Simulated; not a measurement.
# Ca16O16, r2SCAN +U: a self-consistent calculation at fixed positions

Program: an electronic-structure code (development build), plane waves with its own PAW datasets. The cell is a crystal's, with a point defect. It was generated, and needn't be a real material.

## Input

Lengths are in Å, energies in eV and positions fractional. Keys for the starting density, mixing and convergence are left out.

```yaml
crystal:
  lattice:
    - [-4.80386239, 4.80386239, 4.80386239]
    - [4.80386239, -4.80386239, 4.80386239]
    - [4.80386239, 4.80386239, -4.80386239]
  atoms:
    - { symbol: Ca, position: [0.987258558, 0.987258558, 0.0] }
    - { symbol: Ca, position: [0.987258558, 0.25, 0.737258558] }
    - { symbol: Ca, position: [0.0, 0.5, 0.5] }
    - { symbol: Ca, position: [0.0, 0.75, 0.25] }
    - { symbol: Ca, position: [0.25, 0.987258558, 0.737258558] }
    - { symbol: Ca, position: [0.25, 0.25, 0.5] }
    - { symbol: Ca, position: [0.25, 0.512741442, 0.262741442] }
    - { symbol: Ca, position: [0.25, 0.75, 0.0] }
    - { symbol: Ca, position: [0.5, 0.0, 0.5] }
    - { symbol: Ca, position: [0.512741442, 0.25, 0.262741442] }
    - { symbol: Ca, position: [0.512741442, 0.512741442, 0.0] }
    - { symbol: Ca, position: [0.5, 0.75, 0.75] }
    - { symbol: Ca, position: [0.75, 0.0, 0.25] }
    - { symbol: Ca, position: [0.75, 0.25, 0.0] }
    - { symbol: Ca, position: [0.75, 0.5, 0.75] }
    - { symbol: Ca, position: [0.75, 0.75, 0.5] }
    - { symbol: O, position: [0.5, 0.5, 0.5] }
    - { symbol: O, position: [0.5, 0.75, 0.25] }
    - { symbol: O, position: [0.5, 0.0, 0.0] }
    - { symbol: O, position: [0.5, 0.25, 0.75] }
    - { symbol: O, position: [0.75, 0.5, 0.25] }
    - { symbol: O, position: [0.75, 0.75, 0.0] }
    - { symbol: O, position: [0.75, 0.0, 0.75] }
    - { symbol: O, position: [0.75, 0.25, 0.5] }
    - { symbol: O, position: [0.0, 0.5, 0.0] }
    - { symbol: O, position: [0.0, 0.75, 0.75] }
    - { symbol: O, position: [0.0, 0.0, 0.5] }
    - { symbol: O, position: [0.0, 0.25, 0.25] }
    - { symbol: O, position: [0.25, 0.5, 0.75] }
    - { symbol: O, position: [0.25, 0.75, 0.5] }
    - { symbol: O, position: [0.25, 0.0, 0.25] }
    - { symbol: O, position: [0.25, 0.25, 0.0], spin: 1.0 }
kpoints:
  mp_grid: { grid: [3, 3, 3], shift: [0.5, 0.5, 0.5] }
magnetization:
  spin_polarized: true
scf:
  occupations: { method: fermi_dirac, width: 0.0776 }
hamiltonian:
  pseudopotentials: { kind: paw }
  xc: r2scan
  hubbard:
    projectors: all-electron-ortho-atomic
    sites: [{ species: O, l: p, u_eff: 7.19 }]
basis:
  ecutwfc: 500
total_charge: 1
```

## Result

- Free energy: -38288.2726 eV per cell, -1196.5085 eV per atom (its zero depends on the PAW datasets)
- Energy extrapolated to zero smearing: -38288.2726 eV per cell
- Valence electrons: 255
- k-points at the start of the run: 14 (the crystal's symmetry wasn't imposed)
- Spin: collinear

Electrons near each atom are the smooth valence density's integral over a sphere (radii in Å: Ca 1.40, O 0.95). The spheres may overlap, only waves up to 11 Å⁻¹ are summed, and the values aren't ionic charges. The spin moments are the program's own, from other spheres that don't overlap.

| Atom | Electrons | Spin moment, μB |
|---|---|---|
| Ca 1 | 8.57 | 0.01 |
| Ca 2 | 8.57 | 0.00 |
| Ca 3 | 8.57 | 0.00 |
| Ca 4 | 8.57 | 0.00 |
| Ca 5 | 8.57 | 0.00 |
| Ca 6 | 8.57 | 0.00 |
| Ca 7 | 8.57 | 0.00 |
| Ca 8 | 8.57 | 0.00 |
| Ca 9 | 8.57 | 0.00 |
| Ca 10 | 8.57 | 0.00 |
| Ca 11 | 8.57 | 0.01 |
| Ca 12 | 8.57 | 0.00 |
| Ca 13 | 8.57 | 0.00 |
| Ca 14 | 8.57 | 0.00 |
| Ca 15 | 8.57 | 0.00 |
| Ca 16 | 8.57 | 0.00 |
| O 17 | 5.79 | 0.00 |
| O 18 | 5.79 | 0.00 |
| O 19 | 5.79 | 0.00 |
| O 20 | 5.79 | 0.00 |
| O 21 | 5.79 | 0.00 |
| O 22 | 5.82 | 0.01 |
| O 23 | 5.79 | 0.00 |
| O 24 | 5.82 | 0.00 |
| O 25 | 5.79 | 0.00 |
| O 26 | 5.79 | 0.00 |
| O 27 | 5.79 | 0.00 |
| O 28 | 5.79 | 0.00 |
| O 29 | 5.79 | 0.00 |
| O 30 | 5.82 | 0.00 |
| O 31 | 5.79 | 0.00 |
| O 32 | 5.49 | 0.90 |

Long-wave Fourier components of the smooth valence density, as its integral over the cell times exp(-iG·r), in electrons:

| h k l | d, Å | Re | Im |
|---|---|---|---|
| 0 0 1 | 6.794 | -3.04 | 0.00 |
| 0 1 0 | 6.794 | 0.00 | 3.00 |
| 0 1 -1 | 6.794 | 0.00 | 2.99 |
| 1 0 0 | 6.794 | 0.00 | 2.99 |
| 1 0 -1 | 6.794 | 0.00 | 2.99 |
| 1 -1 0 | 6.794 | -3.04 | 0.00 |
| 1 1 -1 | 4.804 | 0.17 | 0.00 |
| 1 -1 1 | 4.804 | -0.34 | 0.00 |
| 1 -1 -1 | 4.804 | -0.34 | 0.00 |
| 0 1 1 | 3.922 | 0.00 | 2.36 |
| 0 1 -2 | 3.922 | 0.00 | 2.36 |
| 0 2 -1 | 3.922 | 2.28 | 0.00 |
| 1 0 1 | 3.922 | 0.00 | 2.36 |
| 1 0 -2 | 3.922 | 0.00 | 2.36 |

This state isn't known to be the ground state.
